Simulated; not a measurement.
# H6Te8, r2SCAN: a self-consistent calculation at fixed positions

Program: an electronic-structure code (development build), plane waves with its own PAW datasets. The cell is a known structure type with other elements put in, at an estimated volume. It was generated, and needn't be a real material.

## Input

Lengths are in Å, energies in eV and positions fractional. Keys for the starting density, mixing and convergence are left out.

```yaml
crystal:
  lattice:
    - [4.876324, 2.815343, 3.72834]
    - [-4.876324, 2.815343, 3.72834]
    - [0.0, -5.630695, 3.72834]
  atoms:
    - { symbol: H, position: [0.95521, 0.25991, 0.08152] }
    - { symbol: H, position: [0.08152, 0.95521, 0.25991] }
    - { symbol: H, position: [0.25991, 0.08152, 0.95521] }
    - { symbol: H, position: [0.04479, 0.74009, 0.91848] }
    - { symbol: H, position: [0.91848, 0.04479, 0.74009] }
    - { symbol: H, position: [0.74009, 0.91848, 0.04479] }
    - { symbol: Te, position: [0.29112, 0.29112, 0.29112] }
    - { symbol: Te, position: [0.70888, 0.70888, 0.70888] }
    - { symbol: Te, position: [0.87742, 0.61856, 0.24499] }
    - { symbol: Te, position: [0.24499, 0.87742, 0.61856] }
    - { symbol: Te, position: [0.61856, 0.24499, 0.87742] }
    - { symbol: Te, position: [0.12258, 0.38144, 0.75501] }
    - { symbol: Te, position: [0.75501, 0.12258, 0.38144] }
    - { symbol: Te, position: [0.38144, 0.75501, 0.12258] }
kpoints:
  mp_grid: { grid: [3, 3, 3], shift: [0.5, 0.5, 0.5] }
magnetization:
  spin_polarized: false
scf:
  occupations: { method: cold, width: 0.1296 }
  lower_state_search: "off"
hamiltonian:
  pseudopotentials: { kind: paw }
  xc: r2scan
basis:
  ecutwfc: 500
```

## Result

- Free energy: -56039.6287 eV per cell, -4002.8306 eV per atom (its zero depends on the PAW datasets)
- Energy extrapolated to zero smearing: -56039.6225 eV per cell
- Valence electrons: 134
- k-points at the start of the run: 6
- Spin: not polarised

Electrons near each atom are the smooth valence density's integral over a sphere (radii in Å: H 0.66, Te 1.40). The spheres may overlap, only waves up to 11 Å⁻¹ are summed, and the values aren't ionic charges.

| Atom | Electrons |
|---|---|
| H 1 | 0.46 |
| H 2 | 0.46 |
| H 3 | 0.46 |
| H 4 | 0.46 |
| H 5 | 0.46 |
| H 6 | 0.46 |
| Te 7 | 13.80 |
| Te 8 | 13.80 |
| Te 9 | 13.80 |
| Te 10 | 13.80 |
| Te 11 | 13.80 |
| Te 12 | 13.80 |
| Te 13 | 13.80 |
| Te 14 | 13.80 |

Long-wave Fourier components of the smooth valence density, as its integral over the cell times exp(-iG·r), in electrons:

| h k l | d, Å | Re | Im |
|---|---|---|---|
| 0 0 1 | 6.740 | -3.60 | 0.00 |
| 0 1 0 | 6.740 | -3.60 | 0.00 |
| 1 0 0 | 6.740 | -3.60 | 0.00 |
| 0 1 -1 | 4.876 | -9.56 | 0.00 |
| 1 0 -1 | 4.876 | -9.56 | 0.00 |
| 1 -1 0 | 4.876 | -9.56 | 0.00 |
| 0 1 1 | 4.663 | -11.2 | 0.00 |
| 1 1 0 | 4.663 | -11.2 | 0.00 |
| 1 0 1 | 4.663 | -11.2 | 0.00 |
| 1 1 -1 | 3.951 | -5.85 | 0.00 |
| 1 -1 1 | 3.951 | -5.85 | 0.00 |
| 1 -1 -1 | 3.951 | -5.85 | 0.00 |
| 1 1 1 | 3.728 | 10.4 | 0.00 |
| 0 0 2 | 3.370 | -35.3 | 0.00 |

This state isn't known to be the ground state.
